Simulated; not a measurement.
# Te6Rb2Hf2Ag2, a composed functional: a self-consistent calculation at fixed positions

Program: an electronic-structure code (development build), plane waves with its own PAW datasets. The cell is strained, with displaced atoms. It was generated, and needn't be a real material.

## Input

Lengths are in Å, energies in eV and positions fractional. Keys for the starting density, mixing and convergence are left out.

```yaml
crystal:
  lattice:
    - [8.989474, 0.208819, 0.151643]
    - [0.097867, 4.355816, 0.018249]
    - [-3.806577, -0.048607, 10.240529]
  atoms:
    - { symbol: Te, position: [0.095569, 0.740298, 0.866148] }
    - { symbol: Te, position: [0.916157, 0.240831, 0.139068] }
    - { symbol: Rb, position: [0.742948, 0.237848, 0.70513] }
    - { symbol: Rb, position: [0.255692, 0.754332, 0.287067] }
    - { symbol: Te, position: [0.436124, 0.26398, 0.12385] }
    - { symbol: Te, position: [0.535355, 0.730554, 0.870332] }
    - { symbol: Hf, position: [0.703634, 0.752465, 0.159543] }
    - { symbol: Hf, position: [0.296782, 0.264333, 0.83443] }
    - { symbol: Te, position: [0.734309, 0.744447, 0.437023] }
    - { symbol: Te, position: [0.247996, 0.252424, 0.556297] }
    - { symbol: Ag, position: [0.07102, 0.74769, 0.595747] }
    - { symbol: Ag, position: [0.931414, 0.249986, 0.389689] }
kpoints:
  mp_grid: { grid: [2, 4, 2], shift: [0.5, 0.5, 0.0] }
magnetization:
  spin_polarized: false
scf:
  occupations: { method: fermi_dirac }
  lower_state_search: "off"
hamiltonian:
  pseudopotentials: { kind: paw }
  xc: { exchange: { b88: 0.9, rpbe: 0.1 }, correlation: lda }
basis:
  ecutwfc: 420
```

## Result

- Free energy: -96008.4683 eV per cell, -8000.7057 eV per atom (its zero depends on the PAW datasets)
- Energy extrapolated to zero smearing: -96008.4656 eV per cell
- Valence electrons: 204
- k-points at the start of the run: 8
- Spin: not polarised

Electrons near each atom are the smooth valence density's integral over a sphere (radii in Å: Te 1.40, Rb 1.40, Hf 1.40, Ag 1.40). The spheres may overlap, only waves up to 11 Å⁻¹ are summed, and the values aren't ionic charges.

| Atom | Electrons |
|---|---|
| Te 1 | 14.25 |
| Te 2 | 14.25 |
| Rb 3 | 7.47 |
| Rb 4 | 7.48 |
| Te 5 | 14.22 |
| Te 6 | 14.26 |
| Hf 7 | 23.67 |
| Hf 8 | 23.76 |
| Te 9 | 14.20 |
| Te 10 | 14.25 |
| Ag 11 | 18.07 |
| Ag 12 | 18.09 |

Long-wave Fourier components of the smooth valence density, as its integral over the cell times exp(-iG·r), in electrons:

| h k l | d, Å | Re | Im |
|---|---|---|---|
| 0 0 1 | 10.303 | 5.52 | -1.48 |
| 1 0 0 | 8.473 | 13.4 | -3.78 |
| 1 0 -1 | 7.973 | -84.6 | 1.09 |
| 1 0 1 | 5.682 | 14.4 | -3.56 |
| 1 0 -2 | 5.243 | -7.88 | 0.16 |
| 0 0 2 | 5.152 | -7.72 | 0.44 |
| 2 0 -1 | 4.476 | -9.27 | 5.10 |
| 0 1 0 | 4.352 | -4.39 | 0.04 |
| 2 0 0 | 4.236 | -20.7 | -0.23 |
| 0 1 1 | 4.020 | -0.59 | -2.73 |
| 0 1 -1 | 3.999 | -3.32 | 3.24 |
| 2 0 -2 | 3.986 | 17.7 | -7.04 |
| 1 1 0 | 3.945 | -29.9 | 0.67 |
| 1 1 -1 | 3.881 | 21.0 | 0.50 |

This state isn't known to be the ground state.
